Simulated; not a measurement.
# Os2In4, PBEsol: a self-consistent calculation at fixed positions

Program: an electronic-structure code (development build), plane waves with its own PAW datasets. The cell is a known structure type with other elements put in, at an estimated volume. It was generated, and needn't be a real material.

## Input

Lengths are in Å, energies in eV and positions fractional. Keys for the starting density, mixing and convergence are left out.

```yaml
crystal:
  lattice:
    - [5.846472, 0.0, 0.0]
    - [0.0, 6.580787, 0.0]
    - [0.0, 0.0, 3.159758]
  atoms:
    - { symbol: Os, position: [0.0, 0.0, 0.0] }
    - { symbol: Os, position: [0.5, 0.5, 0.5] }
    - { symbol: In, position: [0.1848, 0.3596, 0.0] }
    - { symbol: In, position: [0.8152, 0.6404, 0.0] }
    - { symbol: In, position: [0.6848, 0.1404, 0.5] }
    - { symbol: In, position: [0.3152, 0.8596, 0.5] }
kpoints:
  mp_grid: { grid: [3, 3, 6], shift: [0.0, 0.0, 0.5] }
magnetization:
  spin_polarized: false
scf:
  occupations: { method: gaussian, width: 0.0123 }
  lower_state_search: "off"
hamiltonian:
  pseudopotentials: { kind: paw }
  xc: pbesol
basis:
  ecutwfc: 420
```

## Result

- Free energy: -44598.9339 eV per cell, -7433.1557 eV per atom (its zero depends on the PAW datasets)
- Energy extrapolated to zero smearing: -44598.9333 eV per cell
- Valence electrons: 84
- k-points at the start of the run: 12
- Spin: not polarised

Electrons near each atom are the smooth valence density's integral over a sphere (radii in Å: Os 1.40, In 1.40). The spheres may overlap, only waves up to 11 Å⁻¹ are summed, and the values aren't ionic charges.

| Atom | Electrons |
|---|---|
| Os 1 | 15.04 |
| Os 2 | 15.04 |
| In 3 | 11.74 |
| In 4 | 11.74 |
| In 5 | 11.74 |
| In 6 | 11.74 |

Long-wave Fourier components of the smooth valence density, as its integral over the cell times exp(-iG·r), in electrons:

| h k l | d, Å | Re | Im |
|---|---|---|---|
| 1 1 0 | 4.371 | 14.6 | 0.00 |
| 1 -1 0 | 4.371 | 14.6 | 0.00 |
| 0 2 0 | 3.290 | 13.6 | 0.00 |
| 2 0 0 | 2.923 | -2.44 | 0.00 |
| 1 2 0 | 2.868 | 26.0 | 0.00 |
| 1 -2 0 | 2.868 | -26.0 | 0.00 |
| 0 1 1 | 2.848 | -1.00 | 0.00 |
| 0 1 -1 | 2.848 | -1.00 | 0.00 |
| 1 0 1 | 2.780 | 28.0 | 0.00 |
| 1 0 -1 | 2.780 | 28.0 | 0.00 |
| 2 1 0 | 2.671 | -15.2 | 0.00 |
| 2 -1 0 | 2.671 | 15.2 | 0.00 |
| 1 1 1 | 2.561 | -18.2 | 0.00 |
| 1 1 -1 | 2.561 | -18.2 | 0.00 |

This state isn't known to be the ground state.
